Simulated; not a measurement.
# NiMnF6, r2SCAN with spin-orbit coupling: a self-consistent calculation at fixed positions

Program: an electronic-structure code (development build), plane waves with its own PAW datasets. The cell is a known structure type with other elements put in, at an estimated volume. It was generated, and needn't be a real material.

## Input

Lengths are in Å, energies in eV and positions fractional. Keys for the starting density, mixing and convergence are left out.

```yaml
crystal:
  lattice:
    - [2.50312, 4.335529, 0.0]
    - [-2.50312, 4.335529, 0.0]
    - [-2.50312, 1.445173, 4.457877]
  atoms:
    - { symbol: Ni, position: [0.5, 0.0, 0.5], spin: 2, spin_axis: [-0.47114, 0.27201, 0.83907] }
    - { symbol: Mn, position: [0.0, 0.0, 0.0], spin: -4.5, spin_axis: [-0.47114, 0.27201, 0.83907] }
    - { symbol: F, position: [0.421, 0.56, 0.249] }
    - { symbol: F, position: [0.019, 0.172, 0.249] }
    - { symbol: F, position: [0.809, 0.77, 0.249] }
    - { symbol: F, position: [0.579, 0.44, 0.751] }
    - { symbol: F, position: [0.981, 0.828, 0.751] }
    - { symbol: F, position: [0.191, 0.23, 0.751] }
kpoints:
  mp_grid: { grid: [5, 5, 4], shift: [0.0, 0.0, 0.5] }
magnetization:
  noncollinear: true
  spin_orbit: true
scf:
  occupations: { method: fermi_dirac }
hamiltonian:
  pseudopotentials: { kind: paw_fr }
  xc: r2scan
basis:
  ecutwfc: 500
```

## Result

- Free energy: -14605.3570 eV per cell, -1825.6696 eV per atom (its zero depends on the PAW datasets)
- Energy extrapolated to zero smearing: -14605.3570 eV per cell
- Valence electrons: 75
- k-points at the start of the run: 50
- Spin: spinor wavefunctions
- Total spin moment of the cell: about (0.5, -0.3, -0.8) μB

Electrons near each atom are the smooth valence density's integral over a sphere (radii in Å: Ni 1.38, Mn 1.40, F 0.96). The spheres may overlap, only waves up to 11 Å⁻¹ are summed, and the values aren't ionic charges. The spin moments are the program's own, under a smooth weight round each atom that overlaps its neighbours', so an atom can show some of a neighbour's spin and they needn't add up to the total.

| Atom | Electrons | Spin moment (x, y, z), μB |
|---|---|---|
| Ni 1 | 16.51 | -0.82, 0.47, 1.47 |
| Mn 2 | 15.16 | 1.29, -0.75, -2.30 |
| F 3 | 6.67 | 0.05, -0.03, -0.09 |
| F 4 | 6.67 | 0.05, -0.03, -0.09 |
| F 5 | 6.67 | 0.05, -0.03, -0.09 |
| F 6 | 6.67 | 0.05, -0.03, -0.09 |
| F 7 | 6.67 | 0.05, -0.03, -0.09 |
| F 8 | 6.67 | 0.05, -0.03, -0.09 |

Long-wave Fourier components of the smooth valence density, as its integral over the cell times exp(-iG·r), in electrons:

| h k l | d, Å | Re | Im |
|---|---|---|---|
| 0 0 1 | 4.458 | -2.95 | 0.00 |
| 1 1 0 | 4.124 | 2.66 | 0.00 |
| 0 1 1 | 4.124 | 2.66 | 0.00 |
| 1 0 0 | 4.124 | 2.66 | 0.00 |
| 0 1 0 | 3.638 | 21.4 | 0.00 |
| 1 0 -1 | 3.638 | 21.4 | 0.00 |
| 1 1 1 | 3.638 | 21.4 | 0.00 |
| 1 1 -1 | 2.648 | 25.2 | 0.00 |
| 0 1 2 | 2.648 | 25.2 | 0.00 |
| 1 0 1 | 2.648 | 25.2 | 0.00 |
| 1 -1 -1 | 2.503 | 8.19 | 0.00 |
| 1 2 1 | 2.503 | 8.19 | 0.00 |
| 2 1 0 | 2.503 | 8.19 | 0.00 |
| 0 1 -1 | 2.276 | -7.62 | 0.00 |

This state isn't known to be the ground state.
